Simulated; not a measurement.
# HoAu2B2, PBEsol: a self-consistent calculation at fixed positions

Program: an electronic-structure code (development build), plane waves with its own PAW datasets. The cell is a known structure type with other elements put in, then strained and with its atoms displaced. It was generated, and needn't be a real material.

## Input

Lengths are in Å, energies in eV and positions fractional. Keys for the starting density, mixing and convergence are left out.

```yaml
crystal:
  lattice:
    - [-0.014544, 4.100847, -0.069355]
    - [3.918741, -0.014544, 0.041806]
    - [1.903614, 2.123584, -4.771027]
  atoms:
    - { symbol: Ho, position: [0.029349, 0.984726, 0.981449] }
    - { symbol: Au, position: [0.789243, 0.262545, 0.497006] }
    - { symbol: Au, position: [0.250519, 0.763476, 0.497614] }
    - { symbol: B, position: [0.361484, 0.368731, 0.27642] }
    - { symbol: B, position: [0.618291, 0.647069, 0.709887] }
kpoints:
  mp_grid: { grid: [5, 5, 4], shift: [0.0, 0.5, 0.0] }
magnetization:
  spin_polarized: false
scf:
  occupations: { method: fermi_dirac, width: 0.0425 }
  lower_state_search: "off"
hamiltonian:
  pseudopotentials: { kind: paw }
  xc: pbesol
basis:
  ecutwfc: 420
```

## Result

- Free energy: -37524.0198 eV per cell, -7504.8040 eV per atom (its zero depends on the PAW datasets)
- Energy extrapolated to zero smearing: -37523.9083 eV per cell
- Valence electrons: 65
- k-points at the start of the run: 51
- Spin: not polarised

Electrons near each atom are the smooth valence density's integral over a sphere (radii in Å: Ho 1.40, Au 1.40, B 1.15). The spheres may overlap, only waves up to 11 Å⁻¹ are summed, and the values aren't ionic charges.

| Atom | Electrons |
|---|---|
| Ho 1 | 18.96 |
| Au 2 | 18.29 |
| Au 3 | 18.27 |
| B 4 | 2.69 |
| B 5 | 2.71 |

Long-wave Fourier components of the smooth valence density, as its integral over the cell times exp(-iG·r), in electrons:

| h k l | d, Å | Re | Im |
|---|---|---|---|
| 0 0 1 | 4.754 | -14.7 | 1.45 |
| 1 0 1 | 3.811 | 10.2 | -0.93 |
| 1 0 0 | 3.719 | 16.0 | -3.42 |
| 0 1 0 | 3.649 | 13.1 | 1.59 |
| 0 1 1 | 3.596 | 12.6 | 3.24 |
| 1 -1 0 | 2.842 | -7.09 | -2.38 |
| 1 1 1 | 2.823 | -6.16 | 4.68 |
| 1 0 2 | 2.549 | 16.0 | 0.63 |
| 0 1 -1 | 2.490 | 13.3 | -0.39 |
| 1 -1 1 | 2.482 | 30.1 | -2.50 |
| 1 0 -1 | 2.467 | 10.2 | -3.09 |
| 0 1 2 | 2.440 | 12.5 | 3.77 |
| 1 1 2 | 2.436 | 29.2 | -1.62 |
| 1 1 0 | 2.418 | 29.3 | -4.84 |

This state isn't known to be the ground state.
